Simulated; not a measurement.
# I2Zn2O8H2, a composed functional: a self-consistent calculation at fixed positions

Program: an electronic-structure code (development build), plane waves with its own PAW datasets. The cell is strained, with displaced atoms. It was generated, and needn't be a real material.

## Input

Lengths are in Å, energies in eV and positions fractional. Keys for the starting density, mixing and convergence are left out.

```yaml
crystal:
  lattice:
    - [4.666189, 0.04268, 0.006994]
    - [2.28181, -5.720899, 0.004355]
    - [-0.007373, 0.000986, -6.4278]
  atoms:
    - { symbol: I, position: [0.772673, 0.380979, 0.648409] }
    - { symbol: I, position: [0.143703, 0.619945, 0.14972] }
    - { symbol: Zn, position: [0.457994, 0.002101, 0.896079] }
    - { symbol: Zn, position: [0.472416, 0.999181, 0.396349] }
    - { symbol: O, position: [0.714697, 0.10282, 0.63221] }
    - { symbol: O, position: [0.794973, 0.884353, 0.142702] }
    - { symbol: O, position: [0.048565, 0.303721, 0.433374] }
    - { symbol: O, position: [0.352887, 0.679031, 0.924513] }
    - { symbol: O, position: [0.566357, 0.336935, 0.417888] }
    - { symbol: O, position: [0.883394, 0.68131, 0.919767] }
    - { symbol: O, position: [0.201706, 0.180885, 0.147011] }
    - { symbol: O, position: [0.389215, 0.830067, 0.644196] }
    - { symbol: H, position: [0.041186, 0.333583, 0.139053] }
    - { symbol: H, position: [0.379062, 0.650209, 0.625596] }
kpoints:
  mp_grid: { grid: [4, 3, 3], shift: [0.0, 0.5, 0.0] }
magnetization:
  spin_polarized: false
scf:
  occupations: { method: fermi_dirac }
  lower_state_search: "off"
hamiltonian:
  pseudopotentials: { kind: paw }
  xc: { exchange: { rpbe: 0.86, b88: 0.14 }, correlation: pbe }
total_charge: -1
basis:
  ecutwfc: 420
```

## Result

- Free energy: -26251.0960 eV per cell, -1875.0783 eV per atom (its zero depends on the PAW datasets)
- Energy extrapolated to zero smearing: -26250.9894 eV per cell
- Valence electrons: 109
- k-points at the start of the run: 19
- Spin: not polarised

Electrons near each atom are the smooth valence density's integral over a sphere (radii in Å: I 1.40, Zn 1.40, O 0.95, H 0.66). The spheres may overlap, only waves up to 11 Å⁻¹ are summed, and the values aren't ionic charges.

| Atom | Electrons |
|---|---|
| I 1 | 16.13 |
| I 2 | 16.04 |
| Zn 3 | 11.32 |
| Zn 4 | 11.40 |
| O 5 | 5.78 |
| O 6 | 5.79 |
| O 7 | 5.77 |
| O 8 | 5.73 |
| O 9 | 5.77 |
| O 10 | 5.75 |
| O 11 | 5.85 |
| O 12 | 5.73 |
| H 13 | 1.10 |
| H 14 | 0.78 |

Long-wave Fourier components of the smooth valence density, as its integral over the cell times exp(-iG·r), in electrons:

| h k l | d, Å | Re | Im |
|---|---|---|---|
| 0 0 1 | 6.428 | -0.65 | -0.20 |
| 0 1 0 | 5.742 | 3.72 | 0.20 |
| 1 0 0 | 4.350 | -10.5 | -0.71 |
| 1 1 0 | 4.295 | -12.0 | -1.93 |
| 0 1 -1 | 4.283 | -2.31 | 24.4 |
| 0 1 1 | 4.281 | 1.37 | 24.9 |
| 1 0 -1 | 3.607 | 25.3 | -4.17 |
| 1 0 1 | 3.599 | -7.05 | -24.7 |
| 1 1 -1 | 3.576 | -27.1 | 2.89 |
| 1 1 1 | 3.567 | 7.46 | 25.2 |
| 0 0 2 | 3.214 | 4.95 | -7.34 |
| 1 -1 0 | 2.986 | -33.4 | -1.29 |
| 1 2 0 | 2.933 | -36.3 | -3.45 |
| 0 2 0 | 2.871 | 3.13 | 0.21 |

This state isn't known to be the ground state.
